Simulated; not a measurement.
# Si2TmPt2, PBE: a self-consistent calculation at fixed positions

Program: an electronic-structure code (development build), plane waves with its own PAW datasets. The cell is a known structure type with other elements put in, then strained and with its atoms displaced. It was generated, and needn't be a real material.

## Input

Lengths are in Å, energies in eV and positions fractional. Keys for the starting density, mixing and convergence are left out.

```yaml
crystal:
  lattice:
    - [-0.00083, 4.102475, -0.002368]
    - [4.09946, -0.00083, -0.007403]
    - [2.058299, 2.053696, -4.983107]
  atoms:
    - { symbol: Si, position: [0.320887, 0.374951, 0.25515] }
    - { symbol: Si, position: [0.660535, 0.625974, 0.714479] }
    - { symbol: Tm, position: [0.080423, 0.970643, 0.940193] }
    - { symbol: Pt, position: [0.717589, 0.266983, 0.50528] }
    - { symbol: Pt, position: [0.257387, 0.713838, 0.537025] }
kpoints:
  mp_grid: { grid: [5, 5, 4], shift: [0.0, 0.0, 0.0] }
magnetization:
  spin_polarized: true
scf:
  occupations: { method: fermi_dirac }
hamiltonian:
  pseudopotentials: { kind: paw }
  xc: pbe
basis:
  ecutwfc: 420
```

## Result

- Free energy: -39232.0321 eV per cell, -7846.4064 eV per atom (its zero depends on the PAW datasets)
- Energy extrapolated to zero smearing: -39231.9044 eV per cell
- Valence electrons: 67
- k-points at the start of the run: 51
- Spin: collinear
- Total spin moment of the cell: about 1.3 μB

Electrons near each atom are the smooth valence density's integral over a sphere (radii in Å: Si 1.40, Tm 1.40, Pt 1.40). The spheres may overlap, only waves up to 11 Å⁻¹ are summed, and the values aren't ionic charges. The spin moments are the program's own, from other spheres that don't overlap.

| Atom | Electrons | Spin moment, μB |
|---|---|---|
| Si 1 | 3.73 | 0.00 |
| Si 2 | 4.57 | 0.00 |
| Tm 3 | 20.98 | 1.37 |
| Pt 4 | 17.55 | 0.00 |
| Pt 5 | 17.56 | 0.01 |

Long-wave Fourier components of the smooth valence density, as its integral over the cell times exp(-iG·r), in electrons:

| h k l | d, Å | Re | Im |
|---|---|---|---|
| 0 0 1 | 4.978 | -11.7 | 11.1 |
| 0 1 1 | 3.796 | 14.5 | 9.12 |
| 1 0 1 | 3.795 | 20.5 | -3.09 |
| 1 0 0 | 3.792 | 10.5 | -8.98 |
| 0 1 0 | 3.786 | 10.5 | 3.03 |
| 1 -1 0 | 2.900 | -6.46 | -10.1 |
| 1 1 1 | 2.899 | -3.74 | 1.05 |
| 0 1 2 | 2.584 | 10.1 | 11.6 |
| 1 0 2 | 2.582 | 8.90 | 4.84 |
| 1 0 -1 | 2.579 | 10.6 | -11.0 |
| 0 1 -1 | 2.575 | 19.8 | -1.85 |
| 1 1 2 | 2.509 | 30.3 | 3.57 |
| 1 -1 -1 | 2.508 | 23.6 | -9.58 |
| 1 -1 1 | 2.504 | 29.8 | -6.14 |

This state isn't known to be the ground state. An open f shell has many self-consistent states, and a run often ends in a higher one.
